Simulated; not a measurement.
# Y2Ge2Al2, r2SCAN: a self-consistent calculation at fixed positions

Program: an electronic-structure code (development build), plane waves with its own PAW datasets. The cell matches entry 9007848 of the Crystallography Open Database, at 1.035 times its volume per atom.

## Input

Lengths are in Å, energies in eV and positions fractional. Keys for the starting density, mixing and convergence are left out.

```yaml
crystal:
  lattice:
    - [4.097556, 0.0, 0.0]
    - [2.048778, -5.280773, 0.0]
    - [0.0, 0.0, -5.831713]
  atoms:
    - { symbol: "Y", position: [0.3099, 0.3802, 0.75] }
    - { symbol: "Y", position: [0.6901, 0.6198, 0.25] }
    - { symbol: Ge, position: [0.6058, 0.7884, 0.75] }
    - { symbol: Ge, position: [0.3942, 0.2116, 0.25] }
    - { symbol: Al, position: [0.0, 0.0, 0.0] }
    - { symbol: Al, position: [0.0, 0.0, 0.5] }
kpoints:
  mp_grid: { grid: [5, 4, 3], shift: [0.0, 0.5, 0.5] }
magnetization:
  spin_polarized: false
scf:
  occupations: { method: fermi_dirac }
  lower_state_search: "off"
hamiltonian:
  pseudopotentials: { kind: paw }
  xc: r2scan
basis:
  ecutwfc: 500
```

## Result

- Free energy: -17410.5087 eV per cell, -2901.7515 eV per atom (its zero depends on the PAW datasets)
- Energy extrapolated to zero smearing: -17410.4851 eV per cell
- Valence electrons: 56
- k-points at the start of the run: 20
- Spin: not polarised

Electrons near each atom are the smooth valence density's integral over a sphere (radii in Å: Y 1.40, Ge 1.40, Al 1.40). The spheres may overlap, only waves up to 11 Å⁻¹ are summed, and the values aren't ionic charges.

| Atom | Electrons |
|---|---|
| Y 1 | 8.85 |
| Y 2 | 8.85 |
| Ge 3 | 13.14 |
| Ge 4 | 13.14 |
| Al 5 | 2.05 |
| Al 6 | 2.05 |

Long-wave Fourier components of the smooth valence density, as its integral over the cell times exp(-iG·r), in electrons:

| h k l | d, Å | Re | Im |
|---|---|---|---|
| 0 1 0 | 5.281 | -2.70 | 0.00 |
| 0 1 1 | 3.914 | -12.2 | 0.00 |
| 0 1 -1 | 3.914 | 12.2 | 0.00 |
| 1 0 0 | 3.820 | -20.0 | 0.00 |
| 1 1 0 | 3.820 | -20.0 | 0.00 |
| 1 0 1 | 3.196 | -2.13 | 0.00 |
| 1 0 -1 | 3.196 | 2.13 | 0.00 |
| 1 1 1 | 3.196 | 2.13 | 0.00 |
| 1 1 -1 | 3.196 | -2.13 | 0.00 |
| 0 0 2 | 2.916 | -28.4 | 0.00 |
| 1 2 0 | 2.670 | 16.0 | 0.00 |
| 1 -1 0 | 2.670 | 16.0 | 0.00 |
| 0 2 0 | 2.640 | -15.0 | 0.00 |
| 0 1 2 | 2.553 | 2.27 | 0.00 |

This state isn't known to be the ground state.
